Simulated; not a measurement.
# SnCrSr3, r2SCAN0: a self-consistent calculation at fixed positions

Program: an electronic-structure code (development build), plane waves with its own PAW datasets. The cell is a known structure type with other elements put in, at an estimated volume. It was generated, and needn't be a real material.

## Input

Lengths are in Å, energies in eV and positions fractional. Keys for the starting density, mixing and convergence are left out.

```yaml
crystal:
  lattice:
    - [5.198948, 0.0, 0.0]
    - [0.0, 5.198948, 0.0]
    - [0.0, 0.0, 5.198948]
  atoms:
    - { symbol: Sn, position: [0.0, 0.0, 0.0] }
    - { symbol: Cr, position: [0.5, 0.5, 0.5] }
    - { symbol: Sr, position: [0.0, 0.5, 0.5] }
    - { symbol: Sr, position: [0.5, 0.0, 0.5] }
    - { symbol: Sr, position: [0.5, 0.5, 0.0] }
kpoints:
  mp_grid: { grid: [2, 2, 2], shift: [0, 0, 0] }
magnetization:
  spin_polarized: false
scf:
  occupations: { method: cold, width: 0.0462 }
hamiltonian:
  pseudopotentials: { kind: paw }
  xc: r2scan0
basis:
  ecutwfc: 500
```

## Result

The hybrid ran on the mesh above. Its free energy and density were then corrected to a 4×4×4 mesh, by adding the change that an r2SCAN run showed between the two meshes.

- Free energy: -20077.1647 eV per cell, -4015.4329 eV per atom (its zero depends on the PAW datasets)
- Valence electrons: 58
- k-points at the start of the run: 4
- Spin: not polarised

Electrons near each atom are the smooth valence density's integral over a sphere (radii in Å: Sn 1.40, Cr 1.40, Sr 1.40). The spheres may overlap, only waves up to 11 Å⁻¹ are summed, and the values aren't ionic charges.

| Atom | Electrons |
|---|---|
| Sn 1 | 12.17 |
| Cr 2 | 13.75 |
| Sr 3 | 8.28 |
| Sr 4 | 8.28 |
| Sr 5 | 8.28 |

Long-wave Fourier components of the smooth valence density, as its integral over the cell times exp(-iG·r), in electrons:

| h k l | d, Å | Re | Im |
|---|---|---|---|
| 0 0 1 | 5.199 | -8.14 | 0.00 |
| 0 1 0 | 5.199 | -8.14 | 0.00 |
| 1 0 0 | 5.199 | -8.14 | 0.00 |
| 0 1 1 | 3.676 | 14.6 | 0.00 |
| 0 1 -1 | 3.676 | 14.6 | 0.00 |
| 1 0 1 | 3.676 | 14.6 | 0.00 |
| 1 0 -1 | 3.676 | 14.6 | 0.00 |
| 1 1 0 | 3.676 | 14.6 | 0.00 |
| 1 -1 0 | 3.676 | 14.6 | 0.00 |
| 1 1 1 | 3.002 | 12.5 | 0.00 |
| 1 1 -1 | 3.002 | 12.5 | 0.00 |
| 1 -1 1 | 3.002 | 12.5 | 0.00 |
| 1 -1 -1 | 3.002 | 12.5 | 0.00 |
| 0 0 2 | 2.599 | 26.9 | 0.00 |

This state isn't known to be the ground state.
